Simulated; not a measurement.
# S2B2Eu2, PBE: a self-consistent calculation at fixed positions

Program: an electronic-structure code (development build), plane waves with its own PAW datasets. The cell is a known structure type with other elements put in, at an estimated volume. It was generated, and needn't be a real material.

## Input

Lengths are in Å, energies in eV and positions fractional. Keys for the starting density, mixing and convergence are left out.

```yaml
crystal:
  lattice:
    - [3.708544, 0.0, 0.0]
    - [0.0, 3.708544, 0.0]
    - [0.0, 0.0, 8.428985]
  atoms:
    - { symbol: S, position: [0.0, 0.5, 0.622] }
    - { symbol: S, position: [0.5, 0.0, 0.378] }
    - { symbol: B, position: [0.0, 0.0, 0.0] }
    - { symbol: B, position: [0.5, 0.5, 0.0] }
    - { symbol: Eu, position: [0.0, 0.5, 0.2725] }
    - { symbol: Eu, position: [0.5, 0.0, 0.7275] }
kpoints:
  mp_grid: { grid: [5, 5, 2], shift: [0.5, 0.5, 0.0] }
magnetization:
  spin_polarized: false
scf:
  occupations: { method: fermi_dirac, width: 0.024 }
  lower_state_search: "off"
hamiltonian:
  pseudopotentials: { kind: paw }
  xc: pbe
basis:
  ecutwfc: 420
```

## Result

- Free energy: -19636.5783 eV per cell, -3272.7630 eV per atom (its zero depends on the PAW datasets)
- Energy extrapolated to zero smearing: -19636.5201 eV per cell
- Valence electrons: 52
- k-points at the start of the run: 12
- Spin: not polarised

Electrons near each atom are the smooth valence density's integral over a sphere (radii in Å: S 1.32, B 1.15, Eu 1.40). The spheres may overlap, only waves up to 11 Å⁻¹ are summed, and the values aren't ionic charges.

| Atom | Electrons |
|---|---|
| S 1 | 5.40 |
| S 2 | 5.40 |
| B 3 | 2.12 |
| B 4 | 2.12 |
| Eu 5 | 14.76 |
| Eu 6 | 14.76 |

Long-wave Fourier components of the smooth valence density, as its integral over the cell times exp(-iG·r), in electrons:

| h k l | d, Å | Re | Im |
|---|---|---|---|
| 0 0 1 | 8.429 | -6.79 | 0.00 |
| 0 0 2 | 4.215 | -19.4 | 0.00 |
| 0 1 1 | 3.394 | 0.00 | 16.5 |
| 0 1 -1 | 3.394 | 0.00 | -16.5 |
| 1 0 1 | 3.394 | 0.00 | -16.5 |
| 1 0 -1 | 3.394 | 0.00 | 16.5 |
| 0 0 3 | 2.810 | 12.7 | 0.00 |
| 0 1 2 | 2.784 | 0.00 | -0.38 |
| 0 1 -2 | 2.784 | 0.00 | 0.38 |
| 1 0 2 | 2.784 | 0.00 | 0.38 |
| 1 0 -2 | 2.784 | 0.00 | -0.38 |
| 1 1 0 | 2.622 | -18.9 | 0.00 |
| 1 -1 0 | 2.622 | -18.9 | 0.00 |
| 1 1 1 | 2.504 | 6.43 | 0.00 |

A later search on this cell and these settings reached a state 6.6 meV per atom lower, so the state above isn't the ground state.
